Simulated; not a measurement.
# C5S2H4, PBE: a self-consistent calculation at fixed positions

Program: an electronic-structure code (development build), plane waves with its own PAW datasets. The system is an isolated atom, molecule or cluster in a periodic box.

## Input

Lengths are in Å, energies in eV and positions fractional. Keys for the starting density, mixing and convergence are left out.

```yaml
crystal:
  lattice:
    - [16.729069, 0.0, 0.0]
    - [0.0, 15.392572, 0.0]
    - [0.0, 0.0, 17.100548]
  atoms:
    - { symbol: C, position: [0.647201569, 0.609413188, 0.377051638] }
    - { symbol: C, position: [0.636088951, 0.571977056, 0.437402358] }
    - { symbol: C, position: [0.613978116, 0.529740998, 0.514351385] }
    - { symbol: S, position: [0.548353857, 0.597020516, 0.570656206] }
    - { symbol: C, position: [0.491217408, 0.50665983, 0.613944811] }
    - { symbol: C, position: [0.452008259, 0.450448674, 0.638247016] }
    - { symbol: S, position: [0.388556707, 0.358265707, 0.677517309] }
    - { symbol: H, position: [0.659528411, 0.641734293, 0.322482691] }
    - { symbol: H, position: [0.670356387, 0.518068296, 0.547447811] }
    - { symbol: H, position: [0.587506869, 0.467817678, 0.504930165] }
    - { symbol: H, position: [0.329643613, 0.367839961, 0.627125475] }
kpoints:
  mp_grid: { grid: [1, 1, 1], shift: [0.0, 0.0, 0.0] }
magnetization:
  spin_polarized: false
scf:
  occupations: { method: fermi_dirac }
  lower_state_search: "off"
hamiltonian:
  pseudopotentials: { kind: paw }
  xc: pbe
basis:
  ecutwfc: 420
```

## Result

- Free energy: -3116.4026 eV per cell, -283.3093 eV per atom (its zero depends on the PAW datasets)
- Energy extrapolated to zero smearing: -3116.4026 eV per cell
- Valence electrons: 36
- k-points at the start of the run: 1
- Spin: not polarised

Electrons near each atom are the smooth valence density's integral over a sphere (radii in Å: C 1.06, S 1.32, H 0.66). The spheres may overlap, only waves up to 11 Å⁻¹ are summed, and the values aren't ionic charges.

| Atom | Electrons |
|---|---|
| C 1 | 4.52 |
| C 2 | 4.55 |
| C 3 | 4.54 |
| S 4 | 5.58 |
| C 5 | 4.50 |
| C 6 | 4.44 |
| S 7 | 5.50 |
| H 8 | 0.84 |
| H 9 | 0.84 |
| H 10 | 0.90 |
| H 11 | 0.78 |

Long-wave Fourier components of the smooth valence density, as its integral over the cell times exp(-iG·r), in electrons:

| h k l | d, Å | Re | Im |
|---|---|---|---|
| 0 0 1 | 17.101 | -26.7 | 9.60 |
| 1 0 0 | 16.729 | -28.0 | 6.60 |
| 0 1 0 | 15.393 | -29.7 | 2.71 |
| 1 0 1 | 11.958 | 28.5 | -16.9 |
| 1 0 -1 | 11.958 | 13.2 | 1.78 |
| 0 1 1 | 11.441 | 29.4 | -11.9 |
| 0 1 -1 | 11.441 | 15.9 | 3.48 |
| 1 1 0 | 11.327 | 14.3 | -8.33 |
| 1 -1 0 | 11.327 | 32.3 | -4.66 |
| 1 1 1 | 9.443 | -21.6 | 16.4 |
| 1 1 -1 | 9.443 | -2.14 | 3.72 |
| 1 -1 1 | 9.443 | -24.8 | 12.7 |
| 1 -1 -1 | 9.443 | -22.7 | -5.01 |
| 0 0 2 | 8.550 | 7.47 | -10.7 |

This state isn't known to be the ground state.
